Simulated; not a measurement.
# CdSe4Ga2, a composed functional: a self-consistent calculation at fixed positions

Program: an electronic-structure code (development build), plane waves with its own PAW datasets. The cell is a crystal's, with a point defect. It was generated, and needn't be a real material.

## Input

Lengths are in Å, energies in eV and positions fractional. Keys for the starting density, mixing and convergence are left out.

```yaml
crystal:
  lattice:
    - [-0.028855, 5.180569, -0.06502]
    - [5.140476, -0.028855, -0.059775]
    - [2.613632, 2.638752, -5.115586]
  atoms:
    - { symbol: Cd, position: [0.749533, 0.214712, 0.501775] }
    - { symbol: Se, position: [0.359649, 0.45444, 0.694252] }
    - { symbol: Se, position: [0.557599, 0.069772, 0.328171] }
    - { symbol: Se, position: [0.984437, 0.855444, 0.688429] }
    - { symbol: Se, position: [0.11392, 0.622035, 0.345676] }
    - { symbol: Ga, position: [0.505533, 0.545867, 0.97208] }
    - { symbol: Ga, position: [0.011673, 0.002516, 0.989079] }
kpoints:
  mp_grid: { grid: [4, 4, 4], shift: [0.0, 0.0, 0.0] }
magnetization:
  spin_polarized: false
scf:
  occupations: { method: tetrahedron }
  lower_state_search: "off"
hamiltonian:
  pseudopotentials: { kind: paw }
  xc:
    exchange: { pbe: { weight: 1.0, kappa: 0.471, mu: 0.1246 } }
    correlation: lda
total_charge: 1
basis:
  ecutwfc: 420
```

## Result

- Free energy: -37591.4616 eV per cell, -5370.2088 eV per atom (its zero depends on the PAW datasets)
- Valence electrons: 109
- k-points at the start of the run: 36
- Spin: not polarised

Electrons near each atom are the smooth valence density's integral over a sphere (radii in Å: Cd 1.40, Se 1.40, Ga 1.40). The spheres may overlap, only waves up to 11 Å⁻¹ are summed, and the values aren't ionic charges.

| Atom | Electrons |
|---|---|
| Cd 1 | 19.52 |
| Se 2 | 15.10 |
| Se 3 | 15.47 |
| Se 4 | 15.22 |
| Se 5 | 15.14 |
| Ga 6 | 12.03 |
| Ga 7 | 12.07 |

Long-wave Fourier components of the smooth valence density, as its integral over the cell times exp(-iG·r), in electrons:

| h k l | d, Å | Re | Im |
|---|---|---|---|
| 0 0 1 | 5.051 | -19.1 | 4.97 |
| 1 0 1 | 4.657 | 3.50 | -5.37 |
| 0 1 1 | 4.624 | -5.93 | 5.60 |
| 1 0 0 | 4.562 | 2.30 | 3.14 |
| 0 1 0 | 4.538 | 1.94 | -2.92 |
| 1 -1 0 | 3.669 | -0.99 | 1.66 |
| 1 1 1 | 3.627 | 3.18 | -4.68 |
| 1 1 2 | 2.995 | 24.6 | -33.2 |
| 1 -1 1 | 2.970 | 35.9 | 36.2 |
| 1 -1 -1 | 2.967 | 35.9 | -35.5 |
| 1 1 0 | 2.900 | 31.6 | 36.4 |
| 1 0 2 | 2.856 | -0.28 | 13.0 |
| 0 1 2 | 2.847 | 3.84 | -13.2 |
| 1 0 -1 | 2.791 | -5.36 | -13.3 |

This state isn't known to be the ground state.
